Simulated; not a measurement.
# B4Ir4Tb2, r2SCAN: a self-consistent calculation at fixed positions

Program: an electronic-structure code (development build), plane waves with its own PAW datasets. The cell is a known structure type with other elements put in, then strained and with its atoms displaced. It was generated, and needn't be a real material.

## Input

Lengths are in Å, energies in eV and positions fractional. Keys for the starting density, mixing and convergence are left out.

```yaml
crystal:
  lattice:
    - [0.026442, 4.743242, 2.830253]
    - [-0.081488, -4.698145, 2.75922]
    - [5.342267, 0.039986, -2.844972]
  atoms:
    - { symbol: B, position: [0.323473, 0.684519, 0.992533] }
    - { symbol: B, position: [0.675599, 0.328409, 0.999256] }
    - { symbol: B, position: [0.440176, 0.582664, 0.500623] }
    - { symbol: B, position: [0.083624, 0.950683, 0.50994] }
    - { symbol: Ir, position: [0.360981, 0.35958, 0.733427] }
    - { symbol: Ir, position: [0.62982, 0.634899, 0.259217] }
    - { symbol: Ir, position: [0.369998, 0.869256, 0.750486] }
    - { symbol: Ir, position: [0.140697, 0.623643, 0.257897] }
    - { symbol: Tb, position: [0.005264, 0.998206, 0.005816] }
    - { symbol: Tb, position: [0.757415, 0.255502, 0.503364] }
kpoints:
  mp_grid: { grid: [4, 4, 4], shift: [0.5, 0.5, 0.5] }
magnetization:
  spin_polarized: false
scf:
  occupations: { method: gaussian, width: 0.123 }
  lower_state_search: standard
hamiltonian:
  pseudopotentials: { kind: paw }
  xc: r2scan
basis:
  ecutwfc: 500
```

## Result

- Free energy: -68331.0809 eV per cell, -6833.1081 eV per atom (its zero depends on the PAW datasets)
- Energy extrapolated to zero smearing: -68331.0407 eV per cell
- Valence electrons: 118
- k-points at the start of the run: 32
- Spin: not polarised

Electrons near each atom are the smooth valence density's integral over a sphere (radii in Å: B 1.15, Ir 1.40, Tb 1.40). The spheres may overlap, only waves up to 11 Å⁻¹ are summed, and the values aren't ionic charges.

| Atom | Electrons |
|---|---|
| B 1 | 3.27 |
| B 2 | 3.18 |
| B 3 | 3.43 |
| B 4 | 3.58 |
| Ir 5 | 16.75 |
| Ir 6 | 16.60 |
| Ir 7 | 16.70 |
| Ir 8 | 16.57 |
| Tb 9 | 16.82 |
| Tb 10 | 16.85 |

Long-wave Fourier components of the smooth valence density, as its integral over the cell times exp(-iG·r), in electrons:

| h k l | d, Å | Re | Im |
|---|---|---|---|
| 0 0 1 | 5.313 | -2.98 | -0.02 |
| 1 -1 0 | 4.719 | 0.24 | 1.32 |
| 1 0 -1 | 4.415 | -5.69 | 4.87 |
| 0 1 -1 | 4.403 | -4.70 | -4.99 |
| 1 0 0 | 4.398 | -4.79 | -7.95 |
| 0 1 0 | 4.310 | -4.93 | 5.76 |
| 1 -1 1 | 3.570 | 21.9 | -1.82 |
| 1 -1 -1 | 3.488 | 18.3 | -0.10 |
| 0 1 -2 | 2.885 | 26.0 | -22.6 |
| 1 0 -2 | 2.866 | 24.5 | 24.2 |
| 1 0 1 | 2.852 | 23.9 | -22.1 |
| 0 1 1 | 2.807 | 25.6 | 23.2 |
| 1 1 -1 | 2.794 | -0.01 | 1.21 |
| 2 -1 0 | 2.679 | 1.24 | -0.08 |

This state isn't known to be the ground state.
